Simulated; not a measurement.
# Th2, LDA with spin-orbit coupling: a self-consistent calculation at fixed positions

Program: an electronic-structure code (development build), plane waves with its own PAW datasets. The cell is a known structure type with other elements put in, then strained and with its atoms displaced. It was generated, and needn't be a real material.

## Input

Lengths are in Å, energies in eV and positions fractional. Keys for the starting density, mixing and convergence are left out.

```yaml
crystal:
  lattice:
    - [3.593029, 0.022091, 0.013708]
    - [-1.777383, 3.161236, -0.014517]
    - [0.022104, -0.014268, 5.828173]
  atoms:
    - { symbol: Th, position: [0.400749, 0.765986, 0.273494] }
    - { symbol: Th, position: [0.700043, 0.429893, 0.743155] }
kpoints:
  mp_grid: { grid: [6, 6, 3], shift: [0.5, 0.5, 0.5] }
magnetization:
  noncollinear: true
  spin_orbit: true
scf:
  occupations: { method: gaussian, width: 0.039 }
hamiltonian:
  pseudopotentials: { kind: paw_fr }
  xc: lda
basis:
  ecutwfc: 420
```

## Result

- Free energy: -25884.2347 eV per cell, -12942.1174 eV per atom (its zero depends on the PAW datasets)
- Energy extrapolated to zero smearing: -25884.2338 eV per cell
- Valence electrons: 24
- k-points at the start of the run: 54
- Spin: spinor wavefunctions, with every site's spin moment under 0.01 μB

Electrons near each atom are the smooth valence density's integral over a sphere (radii in Å: Th 1.40). The spheres may overlap, only waves up to 11 Å⁻¹ are summed, and the values aren't ionic charges.

| Atom | Electrons |
|---|---|
| Th 1 | 8.60 |
| Th 2 | 8.60 |

Long-wave Fourier components of the smooth valence density, as its integral over the cell times exp(-iG·r), in electrons:

| h k l | d, Å | Re | Im |
|---|---|---|---|
| 0 0 1 | 5.828 | -1.67 | 0.09 |
| 0 1 0 | 3.172 | -3.40 | 2.41 |
| 1 0 0 | 3.143 | -4.66 | 1.53 |
| 1 -1 0 | 3.110 | -3.21 | -0.99 |
| 0 0 2 | 2.914 | -6.85 | 0.72 |
| 0 1 -1 | 2.792 | -4.40 | 2.78 |
| 0 1 1 | 2.780 | 4.55 | -3.59 |
| 1 0 1 | 2.771 | -4.34 | 1.68 |
| 1 0 -1 | 2.761 | 5.17 | -1.40 |
| 1 -1 1 | 2.754 | 5.68 | 1.43 |
| 1 -1 -1 | 2.733 | -4.92 | -1.80 |
| 0 1 -2 | 2.151 | 1.69 | -0.95 |
| 1 0 2 | 2.141 | 1.96 | -0.88 |
| 0 1 2 | 2.141 | 0.75 | -0.66 |

This state isn't known to be the ground state.
